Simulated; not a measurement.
# Y4S3, r2SCAN: a self-consistent calculation at fixed positions

Program: an electronic-structure code (development build), plane waves with its own PAW datasets. The cell is a crystal's, with a point defect. It was generated, and needn't be a real material.

## Input

Lengths are in Å, energies in eV and positions fractional. Keys for the starting density, mixing and convergence are left out.

```yaml
crystal:
  lattice:
    - [-2.906313, 2.824174, 5.699461]
    - [2.863506, -2.851675, 5.691808]
    - [2.919363, 2.872377, -0.017577]
  atoms:
    - { symbol: "Y", position: [0.041027, 0.02378, 0.982088] }
    - { symbol: "Y", position: [0.00346, 0.488466, 0.51212] }
    - { symbol: "Y", position: [0.485048, 0.994389, 0.513985] }
    - { symbol: "Y", position: [0.532954, 0.483334, 0.043991] }
    - { symbol: S, position: [0.243045, 0.745787, 0.491739] }
    - { symbol: S, position: [0.753806, 0.284617, 0.487575] }
    - { symbol: S, position: [0.809758, 0.759841, 0.994031] }
kpoints:
  mp_grid: { grid: [3, 3, 5], shift: [0.0, 0.5, 0.0] }
magnetization:
  spin_polarized: false
scf:
  occupations: { method: fermi_dirac }
  lower_state_search: "off"
hamiltonian:
  pseudopotentials: { kind: paw }
  xc: r2scan
total_charge: -1
basis:
  ecutwfc: 500
```

## Result

- Free energy: -18158.6538 eV per cell, -2594.0934 eV per atom (its zero depends on the PAW datasets)
- Energy extrapolated to zero smearing: -18158.5684 eV per cell
- Valence electrons: 63
- k-points at the start of the run: 23
- Spin: not polarised

Electrons near each atom are the smooth valence density's integral over a sphere (radii in Å: Y 1.40, S 1.32). The spheres may overlap, only waves up to 11 Å⁻¹ are summed, and the values aren't ionic charges.

| Atom | Electrons |
|---|---|
| Y 1 | 8.85 |
| Y 2 | 8.90 |
| Y 3 | 8.80 |
| Y 4 | 8.92 |
| S 5 | 5.46 |
| S 6 | 5.57 |
| S 7 | 5.41 |

Long-wave Fourier components of the smooth valence density, as its integral over the cell times exp(-iG·r), in electrons:

| h k l | d, Å | Re | Im |
|---|---|---|---|
| 1 0 0 | 6.603 | 2.17 | 3.07 |
| 0 1 0 | 6.592 | -0.93 | 2.41 |
| 1 1 0 | 5.696 | 4.26 | -4.67 |
| 0 0 1 | 4.095 | -4.01 | -0.36 |
| 1 -1 0 | 4.046 | -4.23 | -4.79 |
| 1 0 -1 | 3.509 | 0.42 | 1.17 |
| 0 1 1 | 3.491 | 0.98 | 4.42 |
| 0 1 -1 | 3.466 | 1.51 | -0.65 |
| 1 0 1 | 3.452 | 1.53 | 5.69 |
| 2 1 0 | 3.440 | -2.40 | -2.94 |
| 1 2 0 | 3.435 | -4.29 | -5.91 |
| 1 1 -1 | 3.338 | 13.3 | 2.57 |
| 1 1 1 | 3.311 | 13.4 | -2.39 |
| 2 0 0 | 3.301 | 13.2 | -2.31 |

This state isn't known to be the ground state.
